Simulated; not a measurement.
# Rb4O8Li2V2, a composed functional: a self-consistent calculation at fixed positions

Program: an electronic-structure code (development build), plane waves with its own PAW datasets. The cell is a known structure type with other elements put in, at an estimated volume. It was generated, and needn't be a real material.

## Input

Lengths are in Å, energies in eV and positions fractional. Keys for the starting density, mixing and convergence are left out.

```yaml
crystal:
  lattice:
    - [5.994221, 0.0, 0.0]
    - [2.99711, -6.002076, 0.0]
    - [0.0, 0.0, -8.007022]
  atoms:
    - { symbol: Rb, position: [0.3936, 0.2128, 0.0489] }
    - { symbol: Rb, position: [0.6064, 0.7872, 0.5489] }
    - { symbol: O, position: [0.3626, 0.2748, 0.4132] }
    - { symbol: O, position: [0.6374, 0.7252, 0.9132] }
    - { symbol: O, position: [0.1024, 0.323, 0.7118] }
    - { symbol: O, position: [0.8976, 0.677, 0.2118] }
    - { symbol: O, position: [0.5746, 0.323, 0.7118] }
    - { symbol: O, position: [0.4254, 0.677, 0.2118] }
    - { symbol: Li, position: [0.8011, 0.3978, 0.8191] }
    - { symbol: Li, position: [0.1989, 0.6022, 0.3191] }
    - { symbol: Rb, position: [0.9317, 0.1366, 0.4074] }
    - { symbol: Rb, position: [0.0683, 0.8634, 0.9074] }
    - { symbol: O, position: [0.1617, 0.6766, 0.5609] }
    - { symbol: O, position: [0.8383, 0.3234, 0.0609] }
    - { symbol: V, position: [0.302, 0.396, 0.6059] }
    - { symbol: V, position: [0.698, 0.604, 0.1059] }
kpoints:
  mp_grid: { grid: [4, 3, 3], shift: [0.5, 0.0, 0.0] }
magnetization:
  spin_polarized: false
scf:
  occupations: { method: fermi_dirac }
  lower_state_search: "off"
hamiltonian:
  pseudopotentials: { kind: paw }
  xc: { exchange: { pbe: 0.31, slater: 0.69 }, correlation: lda }
basis:
  ecutwfc: 420
```

## Result

- Free energy: -23538.3824 eV per cell, -1471.1489 eV per atom (its zero depends on the PAW datasets)
- Energy extrapolated to zero smearing: -23538.3824 eV per cell
- Valence electrons: 116
- k-points at the start of the run: 12
- Spin: not polarised

Electrons near each atom are the smooth valence density's integral over a sphere (radii in Å: Rb 1.40, O 0.95, Li 1.40, V 1.40). The spheres may overlap, only waves up to 11 Å⁻¹ are summed, and the values aren't ionic charges.

| Atom | Electrons |
|---|---|
| Rb 1 | 7.45 |
| Rb 2 | 7.45 |
| O 3 | 5.68 |
| O 4 | 5.68 |
| O 5 | 5.70 |
| O 6 | 5.70 |
| O 7 | 5.70 |
| O 8 | 5.70 |
| Li 9 | 3.88 |
| Li 10 | 3.88 |
| Rb 11 | 7.45 |
| Rb 12 | 7.45 |
| O 13 | 5.69 |
| O 14 | 5.69 |
| V 15 | 14.94 |
| V 16 | 14.94 |

Long-wave Fourier components of the smooth valence density, as its integral over the cell times exp(-iG·r), in electrons:

| h k l | d, Å | Re | Im |
|---|---|---|---|
| 0 1 0 | 6.002 | -26.3 | 0.00 |
| 1 0 0 | 5.363 | -6.19 | 0.00 |
| 1 1 0 | 5.363 | -6.19 | 0.00 |
| 0 1 1 | 4.803 | 11.3 | 9.90 |
| 0 1 -1 | 4.803 | -11.3 | 9.90 |
| 1 0 1 | 4.456 | 9.15 | 21.6 |
| 1 0 -1 | 4.456 | -9.15 | 21.6 |
| 1 1 1 | 4.456 | -9.15 | -21.6 |
| 1 1 -1 | 4.456 | 9.15 | -21.6 |
| 0 0 2 | 4.003 | 9.14 | -19.3 |
| 0 1 2 | 3.331 | 6.82 | 21.1 |
| 0 1 -2 | 3.331 | 6.82 | -21.1 |
| 1 -1 0 | 3.328 | 18.1 | 0.00 |
| 1 2 0 | 3.328 | 18.1 | 0.00 |

This state isn't known to be the ground state.
